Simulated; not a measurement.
# Hg2Bi4S8, PBE: a self-consistent calculation at fixed positions

Program: an electronic-structure code (development build), plane waves with its own PAW datasets. The cell is disordered. It was generated, and needn't be a real material.

## Input

Lengths are in Å, energies in eV and positions fractional. Keys for the starting density, mixing and convergence are left out.

```yaml
crystal:
  lattice:
    - [6.702732, 0.836085, -1.311349]
    - [-0.336803, 7.19755, -0.346784]
    - [-1.30678, 1.017048, 8.183084]
  atoms:
    - { symbol: Hg, position: [0.759607, 0.708442, 0.239674] }
    - { symbol: Hg, position: [0.60928, 0.128211, 0.691629] }
    - { symbol: Bi, position: [0.44861, 0.319321, 0.291738] }
    - { symbol: Bi, position: [0.273259, 0.60326, 0.913607] }
    - { symbol: Bi, position: [0.931847, 0.372672, 0.564871] }
    - { symbol: Bi, position: [0.778471, 0.471454, 0.920771] }
    - { symbol: S, position: [0.841965, 0.773093, 0.657968] }
    - { symbol: S, position: [0.010048, 0.203949, 0.255261] }
    - { symbol: S, position: [0.59858, 0.090053, 0.04739] }
    - { symbol: S, position: [0.336031, 0.811501, 0.257598] }
    - { symbol: S, position: [0.239467, 0.033068, 0.785105] }
    - { symbol: S, position: [0.118446, 0.858036, 0.486025] }
    - { symbol: S, position: [0.95827, 0.932194, 0.996729] }
    - { symbol: S, position: [0.371559, 0.513282, 0.588025] }
kpoints:
  mp_grid: { grid: [3, 3, 3], shift: [0.5, 0.0, 0.5] }
magnetization:
  spin_polarized: false
scf:
  occupations: { method: cold, width: 0.0405 }
  lower_state_search: "off"
hamiltonian:
  pseudopotentials: { kind: paw }
  xc: pbe
basis:
  ecutwfc: 420
```

## Result

- Free energy: -84422.6031 eV per cell, -6030.1859 eV per atom (its zero depends on the PAW datasets)
- Energy extrapolated to zero smearing: -84422.6046 eV per cell
- Valence electrons: 148
- k-points at the start of the run: 14
- Spin: not polarised

Electrons near each atom are the smooth valence density's integral over a sphere (radii in Å: Hg 1.40, Bi 1.40, S 1.32). The spheres may overlap, only waves up to 11 Å⁻¹ are summed, and the values aren't ionic charges.

| Atom | Electrons |
|---|---|
| Hg 1 | 18.42 |
| Hg 2 | 18.43 |
| Bi 3 | 12.57 |
| Bi 4 | 12.55 |
| Bi 5 | 12.56 |
| Bi 6 | 12.57 |
| S 7 | 5.00 |
| S 8 | 4.95 |
| S 9 | 4.96 |
| S 10 | 4.90 |
| S 11 | 4.93 |
| S 12 | 4.86 |
| S 13 | 4.88 |
| S 14 | 4.99 |

Long-wave Fourier components of the smooth valence density, as its integral over the cell times exp(-iG·r), in electrons:

| h k l | d, Å | Re | Im |
|---|---|---|---|
| 0 0 1 | 7.844 | 0.39 | 4.32 |
| 0 1 0 | 7.139 | -13.4 | -3.42 |
| 1 0 0 | 6.463 | -6.35 | 22.0 |
| 1 0 -1 | 6.083 | -4.11 | -0.71 |
| 0 1 1 | 5.614 | 10.1 | 18.0 |
| 1 1 0 | 5.101 | -2.83 | 11.6 |
| 0 1 -1 | 4.999 | -18.7 | 8.07 |
| 1 1 -1 | 4.680 | 14.1 | -12.3 |
| 1 -1 -1 | 4.582 | 7.23 | 34.9 |
| 1 -1 0 | 4.532 | -7.80 | -14.1 |
| 1 0 1 | 4.329 | -1.23 | 1.08 |
| 1 0 -2 | 3.996 | 4.75 | -10.6 |
| 1 1 1 | 3.962 | -2.67 | 9.40 |
| 0 0 2 | 3.922 | -18.0 | -2.96 |

This state isn't known to be the ground state.
